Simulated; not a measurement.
# Rh3P2O8, PBE: a self-consistent calculation at fixed positions

Program: an electronic-structure code (development build), plane waves with its own PAW datasets. The cell is a known structure type with other elements put in, at an estimated volume. It was generated, and needn't be a real material.

## Input

Lengths are in Å, energies in eV and positions fractional. Keys for the starting density, mixing and convergence are left out.

```yaml
crystal:
  lattice:
    - [4.937744, 0.0, 0.0]
    - [1.967403, 5.006659, 0.0]
    - [0.329619, 1.918437, 5.982115]
  atoms:
    - { symbol: Rh, position: [0.0, 0.0, 0.0] }
    - { symbol: Rh, position: [0.29117, 0.24661, 0.30896] }
    - { symbol: Rh, position: [0.70883, 0.75339, 0.69104] }
    - { symbol: P, position: [0.34286, 0.35759, 0.74501] }
    - { symbol: P, position: [0.65714, 0.64241, 0.25499] }
    - { symbol: O, position: [0.8464, 0.3443, 0.3389] }
    - { symbol: O, position: [0.1536, 0.6557, 0.6611] }
    - { symbol: O, position: [0.3324, 0.6515, 0.1695] }
    - { symbol: O, position: [0.6676, 0.3485, 0.8305] }
    - { symbol: O, position: [0.2303, 0.2274, 0.0049] }
    - { symbol: O, position: [0.7697, 0.7726, 0.9951] }
    - { symbol: O, position: [0.3786, 0.1498, 0.6334] }
    - { symbol: O, position: [0.6214, 0.8502, 0.3666] }
kpoints:
  mp_grid: { grid: [4, 4, 3], shift: [0.5, 0.0, 0.5] }
magnetization:
  spin_polarized: false
scf:
  occupations: { method: fermi_dirac }
  lower_state_search: "off"
hamiltonian:
  pseudopotentials: { kind: paw }
  xc: pbe
basis:
  ecutwfc: 420
```

## Result

- Free energy: -25251.4715 eV per cell, -1942.4209 eV per atom (its zero depends on the PAW datasets)
- Energy extrapolated to zero smearing: -25251.3131 eV per cell
- Valence electrons: 109
- k-points at the start of the run: 24
- Spin: not polarised

Electrons near each atom are the smooth valence density's integral over a sphere (radii in Å: Rh 1.40, P 1.39, O 0.95). The spheres may overlap, only waves up to 11 Å⁻¹ are summed, and the values aren't ionic charges.

| Atom | Electrons |
|---|---|
| Rh 1 | 16.56 |
| Rh 2 | 16.43 |
| Rh 3 | 16.43 |
| P 4 | 9.20 |
| P 5 | 9.20 |
| O 6 | 5.92 |
| O 7 | 5.92 |
| O 8 | 5.75 |
| O 9 | 5.75 |
| O 10 | 5.82 |
| O 11 | 5.82 |
| O 12 | 6.05 |
| O 13 | 6.05 |

Long-wave Fourier components of the smooth valence density, as its integral over the cell times exp(-iG·r), in electrons:

| h k l | d, Å | Re | Im |
|---|---|---|---|
| 0 0 1 | 5.982 | 7.11 | 0.00 |
| 0 1 0 | 4.768 | 6.22 | 0.00 |
| 1 0 0 | 4.586 | -1.97 | 0.00 |
| 0 1 1 | 4.449 | -3.79 | 0.00 |
| 1 1 0 | 4.155 | -19.7 | 0.00 |
| 1 1 1 | 3.800 | 13.7 | 0.00 |
| 1 0 -1 | 3.761 | 29.6 | 0.00 |
| 1 0 1 | 3.529 | 0.84 | 0.00 |
| 0 1 -1 | 3.273 | 22.1 | 0.00 |
| 1 1 -1 | 3.124 | 24.5 | 0.00 |
| 0 0 2 | 2.991 | -8.90 | 0.00 |
| 0 1 2 | 2.976 | 36.7 | 0.00 |
| 1 -1 0 | 2.826 | 29.7 | 0.00 |
| 1 -1 -1 | 2.807 | 5.79 | 0.00 |

This state isn't known to be the ground state.
